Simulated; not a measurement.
# Ga12Ti6Er3, a composed functional: a self-consistent calculation at fixed positions

Program: an electronic-structure code (development build), plane waves with its own PAW datasets. The cell is a slab in vacuum. It was generated, and needn't be a real material.

## Input

Lengths are in Å, energies in eV and positions fractional. Keys for the starting density, mixing and convergence are left out.

```yaml
crystal:
  lattice:
    - [5.542737, 0.0, 0.0]
    - [-2.744316, -4.716911, 0.0]
    - [0.0, 0.0, 29.3974246]
  atoms:
    - { symbol: Ga, position: [0.693965, 0.581655, 0.3843549] }
    - { symbol: Ga, position: [0.215401, 0.605132, 0.54486995] }
    - { symbol: Ga, position: [0.732374, 0.625631, 0.7040626] }
    - { symbol: Ga, position: [0.42561, 0.103481, 0.28914098] }
    - { symbol: Ga, position: [0.906711, 0.008746, 0.44824065] }
    - { symbol: Ga, position: [0.429193, 0.106007, 0.60929837] }
    - { symbol: Ga, position: [0.128792, 0.380006, 0.38489224] }
    - { symbol: Ga, position: [0.638228, 0.412617, 0.55528447] }
    - { symbol: Ga, position: [0.088177, 0.365671, 0.7070641] }
    - { symbol: Ga, position: [0.920913, 0.033651, 0.32780824] }
    - { symbol: Ga, position: [0.458339, 0.016147, 0.4810627] }
    - { symbol: Ga, position: [0.922879, 0.986813, 0.64030643] }
    - { symbol: Ti, position: [0.892818, 0.496864, 0.29682839] }
    - { symbol: Ti, position: [0.377328, 0.427806, 0.46593558] }
    - { symbol: Ti, position: [0.952447, 0.491609, 0.62654362] }
    - { symbol: Ti, position: [0.332965, 0.462033, 0.30427953] }
    - { symbol: Ti, position: [0.93259, 0.528951, 0.46454078] }
    - { symbol: Ti, position: [0.409654, 0.525826, 0.61927693] }
    - { symbol: Er, position: [0.390208, 0.973444, 0.38453553] }
    - { symbol: Er, position: [0.939492, 0.054159, 0.54185397] }
    - { symbol: Er, position: [0.463941, 0.00997, 0.71085903] }
kpoints:
  mp_grid: { grid: [4, 4, 1], shift: [0.0, 0.0, 0.0] }
magnetization:
  spin_polarized: false
scf:
  occupations: { method: fermi_dirac }
  lower_state_search: "off"
hamiltonian:
  pseudopotentials: { kind: paw }
  xc:
    exchange: { pbe: { weight: 1.0, kappa: 0.911, mu: 0.138 } }
    correlation: lda
efield:
  axis: 3
  dipole_correction: true
  amplitude: 0.214
basis:
  ecutwfc: 420
```

## Result

- Free energy: -96523.7900 eV per cell, -4596.3710 eV per atom (its zero depends on the PAW datasets)
- Energy extrapolated to zero smearing: -96522.7233 eV per cell
- Valence electrons: 294
- k-points at the start of the run: 10
- Spin: not polarised

Electrons near each atom are the smooth valence density's integral over a sphere (radii in Å: Ga 1.40, Ti 1.40, Er 1.40). The spheres may overlap, only waves up to 11 Å⁻¹ are summed, and the values aren't ionic charges.

| Atom | Electrons |
|---|---|
| Ga 1 | 12.15 |
| Ga 2 | 12.32 |
| Ga 3 | 12.00 |
| Ga 4 | 12.24 |
| Ga 5 | 12.34 |
| Ga 6 | 12.49 |
| Ga 7 | 12.41 |
| Ga 8 | 12.44 |
| Ga 9 | 12.00 |
| Ga 10 | 12.29 |
| Ga 11 | 12.26 |
| Ga 12 | 12.29 |
| Ti 13 | 10.84 |
| Ti 14 | 10.99 |
| Ti 15 | 11.06 |
| Ti 16 | 11.09 |
| Ti 17 | 10.86 |
| Ti 18 | 11.14 |
| Er 19 | 20.09 |
| Er 20 | 20.16 |
| Er 21 | 19.99 |

Long-wave Fourier components of the smooth valence density, as its integral over the cell times exp(-iG·r), in electrons:

| h k l | d, Å | Re | Im |
|---|---|---|---|
| 0 0 1 | 29.397 | -194 | 5.42 |
| 0 0 2 | 14.699 | 11.5 | -0.11 |
| 0 0 3 | 9.799 | 64.1 | -6.19 |
| 0 0 4 | 7.349 | -11.6 | -0.55 |
| 0 0 5 | 5.880 | -35.6 | 12.9 |
| 0 0 6 | 4.900 | 3.36 | -11.6 |
| 1 0 0 | 4.791 | -3.64 | -7.32 |
| 1 -1 0 | 4.767 | -5.66 | -0.96 |
| 1 0 1 | 4.729 | -13.3 | 2.85 |
| 1 0 -1 | 4.729 | 5.72 | 5.24 |
| 0 1 0 | 4.717 | 7.22 | -26.5 |
| 1 -1 1 | 4.705 | -7.05 | -7.72 |
| 1 -1 -1 | 4.705 | 2.55 | 0.42 |
| 0 1 1 | 4.657 | -9.70 | 17.0 |

This state isn't known to be the ground state.
